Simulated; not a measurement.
# C4La2Si4, PBEsol: a self-consistent calculation at fixed positions

Program: an electronic-structure code (development build), plane waves with its own PAW datasets. The cell is a known structure type with other elements put in, at an estimated volume. It was generated, and needn't be a real material.

## Input

Lengths are in Å, energies in eV and positions fractional. Keys for the starting density, mixing and convergence are left out.

```yaml
crystal:
  lattice:
    - [4.234828, 0.0, 0.0]
    - [0.0, 4.234828, 0.0]
    - [0.0, 0.0, 8.780026]
  atoms:
    - { symbol: C, position: [0.173, 0.5, 0.25] }
    - { symbol: C, position: [0.5, 0.827, 0.75] }
    - { symbol: C, position: [0.827, 0.5, 0.25] }
    - { symbol: C, position: [0.5, 0.173, 0.75] }
    - { symbol: La, position: [0.0, 0.0, 0.0] }
    - { symbol: La, position: [0.0, 0.0, 0.5] }
    - { symbol: Si, position: [0.5, 0.226, 0.25] }
    - { symbol: Si, position: [0.226, 0.5, 0.75] }
    - { symbol: Si, position: [0.5, 0.774, 0.25] }
    - { symbol: Si, position: [0.774, 0.5, 0.75] }
kpoints:
  mp_grid: { grid: [4, 4, 2], shift: [0.5, 0.5, 0.0] }
magnetization:
  spin_polarized: false
scf:
  occupations: { method: gaussian, width: 0.0296 }
  lower_state_search: "off"
hamiltonian:
  pseudopotentials: { kind: paw }
  xc: pbesol
basis:
  ecutwfc: 420
```

## Result

- Free energy: -15791.4387 eV per cell, -1579.1439 eV per atom (its zero depends on the PAW datasets)
- Energy extrapolated to zero smearing: -15791.4365 eV per cell
- Valence electrons: 54
- k-points at the start of the run: 6
- Spin: not polarised

Electrons near each atom are the smooth valence density's integral over a sphere (radii in Å: C 1.06, La 1.40, Si 1.40). The spheres may overlap, only waves up to 11 Å⁻¹ are summed, and the values aren't ionic charges.

| Atom | Electrons |
|---|---|
| C 1 | 4.26 |
| C 2 | 4.26 |
| C 3 | 4.26 |
| C 4 | 4.26 |
| La 5 | 8.22 |
| La 6 | 8.22 |
| Si 7 | 4.80 |
| Si 8 | 4.80 |
| Si 9 | 4.80 |
| Si 10 | 4.80 |

Long-wave Fourier components of the smooth valence density, as its integral over the cell times exp(-iG·r), in electrons:

| h k l | d, Å | Re | Im |
|---|---|---|---|
| 0 0 2 | 4.390 | -8.39 | 0.00 |
| 0 1 0 | 4.235 | 5.73 | 0.00 |
| 1 0 0 | 4.235 | 5.73 | 0.00 |
| 0 1 1 | 3.814 | 0.00 | 4.01 |
| 0 1 -1 | 3.814 | 0.00 | -4.01 |
| 1 0 1 | 3.814 | 0.00 | -4.01 |
| 1 0 -1 | 3.814 | 0.00 | 4.01 |
| 0 1 2 | 3.048 | 12.6 | 0.00 |
| 0 1 -2 | 3.048 | 12.6 | 0.00 |
| 1 0 2 | 3.048 | 12.6 | 0.00 |
| 1 0 -2 | 3.048 | 12.6 | 0.00 |
| 1 1 0 | 2.994 | 2.75 | 0.00 |
| 1 -1 0 | 2.994 | 2.75 | 0.00 |
| 1 1 2 | 2.474 | 9.26 | 0.00 |

This state isn't known to be the ground state.
